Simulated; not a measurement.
# SbSnAg2Se4, PBE with spin-orbit coupling: a self-consistent calculation at fixed positions

Program: an electronic-structure code (development build), plane waves with its own PAW datasets. The cell is a known structure type with other elements put in, at an estimated volume. It was generated, and needn't be a real material.

## Input

Lengths are in Å, energies in eV and positions fractional. Keys for the starting density, mixing and convergence are left out.

```yaml
crystal:
  lattice:
    - [-3.5107, 3.700163, 4.113677]
    - [3.5107, -3.700163, 4.113677]
    - [3.5107, 3.700163, -4.113677]
  atoms:
    - { symbol: Sb, position: [0.0, 0.0, 0.0] }
    - { symbol: Sn, position: [0.5, 0.5, 0.0] }
    - { symbol: Ag, position: [0.69269, 0.19269, 0.5] }
    - { symbol: Ag, position: [0.30731, 0.80731, 0.5] }
    - { symbol: Se, position: [0.52386, 0.53313, 0.40103] }
    - { symbol: Se, position: [0.1321, 0.12283, 0.59897] }
    - { symbol: Se, position: [0.47614, 0.87717, 0.00927] }
    - { symbol: Se, position: [0.8679, 0.46687, 0.99073] }
kpoints:
  mp_grid: { grid: [3, 4, 4], shift: [0.5, 0.5, 0.0] }
magnetization:
  noncollinear: true
  spin_orbit: true
scf:
  occupations: { method: cold, width: 0.0157 }
hamiltonian:
  pseudopotentials: { kind: paw_fr }
  xc: pbe
basis:
  ecutwfc: 420
```

## Result

- Free energy: -49576.2794 eV per cell, -6197.0349 eV per atom (its zero depends on the PAW datasets)
- Energy extrapolated to zero smearing: -49576.2794 eV per cell
- Valence electrons: 131
- k-points at the start of the run: 24
- Spin: spinor wavefunctions, with every site's spin moment under 0.01 μB

Electrons near each atom are the smooth valence density's integral over a sphere (radii in Å: Sb 1.40, Sn 1.40, Ag 1.40, Se 1.40). The spheres may overlap, only waves up to 11 Å⁻¹ are summed, and the values aren't ionic charges.

| Atom | Electrons |
|---|---|
| Sb 1 | 12.68 |
| Sn 2 | 12.44 |
| Ag 3 | 18.03 |
| Ag 4 | 18.03 |
| Se 5 | 15.01 |
| Se 6 | 15.01 |
| Se 7 | 15.01 |
| Se 8 | 15.01 |

Long-wave Fourier components of the smooth valence density, as its integral over the cell times exp(-iG·r), in electrons:

| h k l | d, Å | Re | Im |
|---|---|---|---|
| 0 1 -1 | 5.502 | -19.6 | 0.00 |
| 1 0 0 | 5.502 | -19.6 | 0.00 |
| 0 1 0 | 5.341 | 5.23 | 0.00 |
| 1 0 -1 | 5.341 | 5.21 | 0.00 |
| 0 0 1 | 5.094 | -4.32 | 0.00 |
| 1 -1 0 | 5.094 | -4.33 | 0.00 |
| 1 1 -1 | 4.114 | -30.2 | 0.00 |
| 1 -1 1 | 3.700 | 10.3 | -0.01 |
| 1 -1 -1 | 3.511 | 6.58 | -0.01 |
| 1 1 0 | 3.200 | 35.2 | -34.1 |
| 1 1 -2 | 3.200 | 35.2 | -34.1 |
| 2 0 -1 | 3.200 | 35.2 | 34.1 |
| 0 2 -1 | 3.200 | 35.2 | 34.1 |
| 0 1 -2 | 3.042 | 14.1 | 23.5 |

This state isn't known to be the ground state.
